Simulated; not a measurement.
# HoBRh3, r2SCAN: a self-consistent calculation at fixed positions

Program: an electronic-structure code (development build), plane waves with its own PAW datasets. The cell is a known structure type with other elements put in, then strained and with its atoms displaced. It was generated, and needn't be a real material.

## Input

Lengths are in Å, energies in eV and positions fractional. Keys for the starting density, mixing and convergence are left out.

```yaml
crystal:
  lattice:
    - [4.103213, -0.015752, 0.011171]
    - [-0.015752, 4.120375, 0.012005]
    - [0.011171, 0.012005, 4.105625]
  atoms:
    - { symbol: Ho, position: [0.001785, 0.014645, 0.99617] }
    - { symbol: B, position: [0.49751, 0.502268, 0.507328] }
    - { symbol: Rh, position: [0.998281, 0.496591, 0.48328] }
    - { symbol: Rh, position: [0.510438, 0.994742, 0.499903] }
    - { symbol: Rh, position: [0.491516, 0.483341, 0.994113] }
kpoints:
  mp_grid: { grid: [5, 5, 5], shift: [0.0, 0.0, 0.0] }
magnetization:
  spin_polarized: false
scf:
  occupations: { method: tetrahedron }
hamiltonian:
  pseudopotentials: { kind: paw }
  xc: r2scan
basis:
  ecutwfc: 500
```

## Result

- Free energy: -30733.4540 eV per cell, -6146.6908 eV per atom (its zero depends on the PAW datasets)
- Valence electrons: 75
- k-points at the start of the run: 63
- Spin: not polarised

Electrons near each atom are the smooth valence density's integral over a sphere (radii in Å: Ho 1.40, B 1.15, Rh 1.40). The spheres may overlap, only waves up to 11 Å⁻¹ are summed, and the values aren't ionic charges.

| Atom | Electrons |
|---|---|
| Ho 1 | 19.08 |
| B 2 | 3.63 |
| Rh 3 | 16.62 |
| Rh 4 | 16.61 |
| Rh 5 | 16.63 |

Long-wave Fourier components of the smooth valence density, as its integral over the cell times exp(-iG·r), in electrons:

| h k l | d, Å | Re | Im |
|---|---|---|---|
| 0 1 0 | 4.120 | 1.05 | -2.69 |
| 0 0 1 | 4.106 | 1.11 | -0.42 |
| 1 0 0 | 4.103 | 1.10 | 0.09 |
| 1 -1 0 | 2.919 | 4.04 | 1.73 |
| 0 1 1 | 2.917 | 4.04 | -1.52 |
| 1 0 1 | 2.910 | 4.13 | -2.72 |
| 0 1 -1 | 2.900 | 3.93 | -3.41 |
| 1 1 0 | 2.896 | 3.84 | 0.27 |
| 1 0 -1 | 2.894 | 4.04 | -0.25 |
| 1 -1 -1 | 2.379 | 35.5 | -2.01 |
| 1 -1 1 | 2.378 | 35.5 | 1.03 |
| 1 1 1 | 2.376 | 35.3 | 1.70 |
| 1 1 -1 | 2.358 | 35.1 | -1.33 |
| 0 2 0 | 2.060 | 30.7 | 0.42 |

This state isn't known to be the ground state.
